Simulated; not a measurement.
# Cu2CaS2Cd, RPBE with spin-orbit coupling: a self-consistent calculation at fixed positions

Program: an electronic-structure code (development build), plane waves with its own PAW datasets. The cell is a crystal's, with a point defect. It was generated, and needn't be a real material.

## Input

Lengths are in Å, energies in eV and positions fractional. Keys for the starting density, mixing and convergence are left out.

```yaml
crystal:
  lattice:
    - [2.129649, 3.827509, -0.082781]
    - [-2.069116, 3.79256, -0.104947]
    - [0.036697, -0.17944, 7.1991]
  atoms:
    - { symbol: Cu, position: [0.374295, 0.343406, 0.380444], spin: 1, spin_axis: [0.0051, -0.02492, 0.99968] }
    - { symbol: Cu, position: [0.710227, 0.628632, 0.634445], spin: 1, spin_axis: [0.0051, -0.02492, 0.99968] }
    - { symbol: Ca, position: [0.022323, 0.040438, 0.005819] }
    - { symbol: S, position: [0.288546, 0.339357, 0.753347] }
    - { symbol: S, position: [0.636344, 0.663385, 0.257924] }
    - { symbol: Cd, position: [0.014405, 0.872405, 0.558944] }
kpoints:
  mp_grid: { grid: [5, 5, 3], shift: [0.5, 0.5, 0.5] }
magnetization:
  noncollinear: true
  spin_orbit: true
scf:
  occupations: { method: cold, width: 0.1296 }
hamiltonian:
  pseudopotentials: { kind: paw_fr }
  xc: rpbe
basis:
  ecutwfc: 420
```

## Result

- Free energy: -25159.4739 eV per cell, -4193.2456 eV per atom (its zero depends on the PAW datasets)
- Energy extrapolated to zero smearing: -25159.4751 eV per cell
- Valence electrons: 80
- k-points at the start of the run: 75
- Spin: spinor wavefunctions, with every site's spin moment under 0.01 μB

Electrons near each atom are the smooth valence density's integral over a sphere (radii in Å: Cu 1.40, Ca 1.40, S 1.32, Cd 1.40). The spheres may overlap, only waves up to 11 Å⁻¹ are summed, and the values aren't ionic charges.

| Atom | Electrons |
|---|---|
| Cu 1 | 18.49 |
| Cu 2 | 18.77 |
| Ca 3 | 8.36 |
| S 4 | 5.40 |
| S 5 | 5.28 |
| Cd 6 | 19.17 |

Long-wave Fourier components of the smooth valence density, as its integral over the cell times exp(-iG·r), in electrons:

| h k l | d, Å | Re | Im |
|---|---|---|---|
| 0 0 1 | 7.192 | -33.8 | 7.52 |
| 1 1 0 | 3.806 | 2.50 | 8.68 |
| 1 0 0 | 3.702 | 3.38 | 1.06 |
| 0 1 0 | 3.651 | -6.55 | 7.52 |
| 0 0 2 | 3.596 | 9.81 | -10.0 |
| 1 1 -1 | 3.435 | -8.08 | -12.0 |
| 1 0 -1 | 3.311 | 15.6 | -12.5 |
| 0 1 -1 | 3.300 | 25.0 | -10.5 |
| 1 1 1 | 3.297 | 14.1 | -14.6 |
| 1 0 1 | 3.273 | -9.61 | 8.91 |
| 0 1 1 | 3.212 | -5.78 | -7.90 |
| 1 1 -2 | 2.681 | 34.1 | 9.12 |
| 0 1 -2 | 2.606 | -13.1 | 7.59 |
| 1 0 -2 | 2.598 | -6.65 | 11.5 |

This state isn't known to be the ground state.
